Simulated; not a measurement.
# Cd4As6I2, PBE: a self-consistent calculation at fixed positions

Program: an electronic-structure code (development build), plane waves with its own PAW datasets. The cell matches entry 9011252 of the Crystallography Open Database, at 1.014 times its volume per atom.

## Input

Lengths are in Å, energies in eV and positions fractional. Keys for the starting density, mixing and convergence are left out.

```yaml
crystal:
  lattice:
    - [4.237, 4.818608, 0.0]
    - [4.237, -4.818608, 0.0]
    - [1.47622, 0.0, -7.850223]
  atoms:
    - { symbol: Cd, position: [0.3895, 0.1007, 0.71] }
    - { symbol: Cd, position: [0.8993, 0.6105, 0.79] }
    - { symbol: Cd, position: [0.6105, 0.8993, 0.29] }
    - { symbol: Cd, position: [0.1007, 0.3895, 0.21] }
    - { symbol: As, position: [0.1715, 0.0771, 0.0307] }
    - { symbol: As, position: [0.9229, 0.8285, 0.4693] }
    - { symbol: As, position: [0.8285, 0.9229, 0.9693] }
    - { symbol: As, position: [0.0771, 0.1715, 0.5307] }
    - { symbol: As, position: [0.7905, 0.2095, 0.75] }
    - { symbol: As, position: [0.2095, 0.7905, 0.25] }
    - { symbol: I, position: [0.3736, 0.6264, 0.75] }
    - { symbol: I, position: [0.6264, 0.3736, 0.25] }
kpoints:
  mp_grid: { grid: [3, 3, 3], shift: [0.0, 0.0, 0.5] }
magnetization:
  spin_polarized: false
scf:
  occupations: { method: fermi_dirac }
  lower_state_search: "off"
hamiltonian:
  pseudopotentials: { kind: paw }
  xc: pbe
basis:
  ecutwfc: 420
```

## Result

- Free energy: -77182.9639 eV per cell, -6431.9137 eV per atom (its zero depends on the PAW datasets)
- Energy extrapolated to zero smearing: -77182.9631 eV per cell
- Valence electrons: 204
- k-points at the start of the run: 10
- Spin: not polarised

Electrons near each atom are the smooth valence density's integral over a sphere (radii in Å: Cd 1.40, As 1.40, I 1.40). The spheres may overlap, only waves up to 11 Å⁻¹ are summed, and the values aren't ionic charges.

| Atom | Electrons |
|---|---|
| Cd 1 | 18.73 |
| Cd 2 | 18.73 |
| Cd 3 | 18.73 |
| Cd 4 | 18.73 |
| As 5 | 14.12 |
| As 6 | 14.12 |
| As 7 | 14.12 |
| As 8 | 14.12 |
| As 9 | 14.12 |
| As 10 | 14.12 |
| I 11 | 15.10 |
| I 12 | 15.10 |

Long-wave Fourier components of the smooth valence density, as its integral over the cell times exp(-iG·r), in electrons:

| h k l | d, Å | Re | Im |
|---|---|---|---|
| 0 1 0 | 6.301 | 23.9 | 0.00 |
| 1 0 0 | 6.301 | 23.9 | 0.00 |
| 0 1 1 | 5.288 | 2.24 | 0.00 |
| 1 0 1 | 5.288 | -2.24 | 0.00 |
| 1 -1 0 | 4.819 | 3.08 | 0.00 |
| 0 1 -1 | 4.609 | -8.24 | 0.00 |
| 1 0 -1 | 4.609 | 8.24 | 0.00 |
| 1 1 0 | 4.164 | -14.0 | 0.00 |
| 1 -1 1 | 4.107 | 17.9 | 0.00 |
| 1 -1 -1 | 4.107 | -17.9 | 0.00 |
| 0 0 2 | 3.925 | -59.3 | 0.00 |
| 0 1 2 | 3.563 | 8.61 | 0.00 |
| 1 0 2 | 3.563 | 8.61 | 0.00 |
| 1 1 2 | 3.163 | -10.1 | 0.00 |

This state isn't known to be the ground state.
